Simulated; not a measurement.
# Rh4Ta2, r2SCAN: a self-consistent calculation at fixed positions

Program: an electronic-structure code (development build), plane waves with its own PAW datasets. The cell is a known structure type with other elements put in, at an estimated volume. It was generated, and needn't be a real material.

## Input

Lengths are in Å, energies in eV and positions fractional. Keys for the starting density, mixing and convergence are left out.

```yaml
crystal:
  lattice:
    - [0.0, 3.336283, 3.336283]
    - [3.336283, 0.0, 3.336283]
    - [3.336283, 3.336283, 0.0]
  atoms:
    - { symbol: Rh, position: [0.625, 0.625, 0.625] }
    - { symbol: Rh, position: [0.125, 0.625, 0.625] }
    - { symbol: Rh, position: [0.625, 0.625, 0.125] }
    - { symbol: Rh, position: [0.625, 0.125, 0.625] }
    - { symbol: Ta, position: [0.0, 0.0, 0.0] }
    - { symbol: Ta, position: [0.25, 0.25, 0.25] }
kpoints:
  mp_grid: { grid: [5, 5, 5], shift: [0.0, 0.0, 0.0] }
magnetization:
  spin_polarized: false
scf:
  occupations: { method: fermi_dirac }
  lower_state_search: "off"
hamiltonian:
  pseudopotentials: { kind: paw }
  xc: r2scan
basis:
  ecutwfc: 500
```

## Result

- Free energy: -45546.8010 eV per cell, -7591.1335 eV per atom (its zero depends on the PAW datasets)
- Energy extrapolated to zero smearing: -45546.6852 eV per cell
- Valence electrons: 94
- k-points at the start of the run: 10
- Spin: not polarised

Electrons near each atom are the smooth valence density's integral over a sphere (radii in Å: Rh 1.40, Ta 1.40). The spheres may overlap, only waves up to 11 Å⁻¹ are summed, and the values aren't ionic charges.

| Atom | Electrons |
|---|---|
| Rh 1 | 17.56 |
| Rh 2 | 17.56 |
| Rh 3 | 17.56 |
| Rh 4 | 17.56 |
| Ta 5 | 11.59 |
| Ta 6 | 11.59 |

Long-wave Fourier components of the smooth valence density, as the integral over the cell of the density times exp(-iG·r), in electrons:

| h k l | d, Å | Re | Im |
|---|---|---|---|
| 1 1 1 | 3.852 | -9.53 | -9.53 |
| 0 0 1 | 3.852 | -9.53 | 9.53 |
| 0 1 0 | 3.852 | -9.53 | 9.53 |
| 1 0 0 | 3.852 | -9.53 | 9.53 |
| 1 2 1 | 2.359 | 9.28 | 0.00 |
| 2 1 1 | 2.359 | 9.28 | 0.00 |
| 0 1 -1 | 2.359 | 9.28 | 0.00 |
| 1 0 -1 | 2.359 | 9.28 | 0.00 |
| 1 1 2 | 2.359 | 9.28 | 0.00 |
| 1 -1 0 | 2.359 | 9.28 | 0.00 |
| 0 2 1 | 2.012 | 13.0 | 13.0 |
| 1 2 2 | 2.012 | 13.0 | -13.0 |
| 2 0 1 | 2.012 | 13.0 | 13.0 |
| 2 1 2 | 2.012 | 13.0 | -13.0 |

This state isn't known to be the ground state.
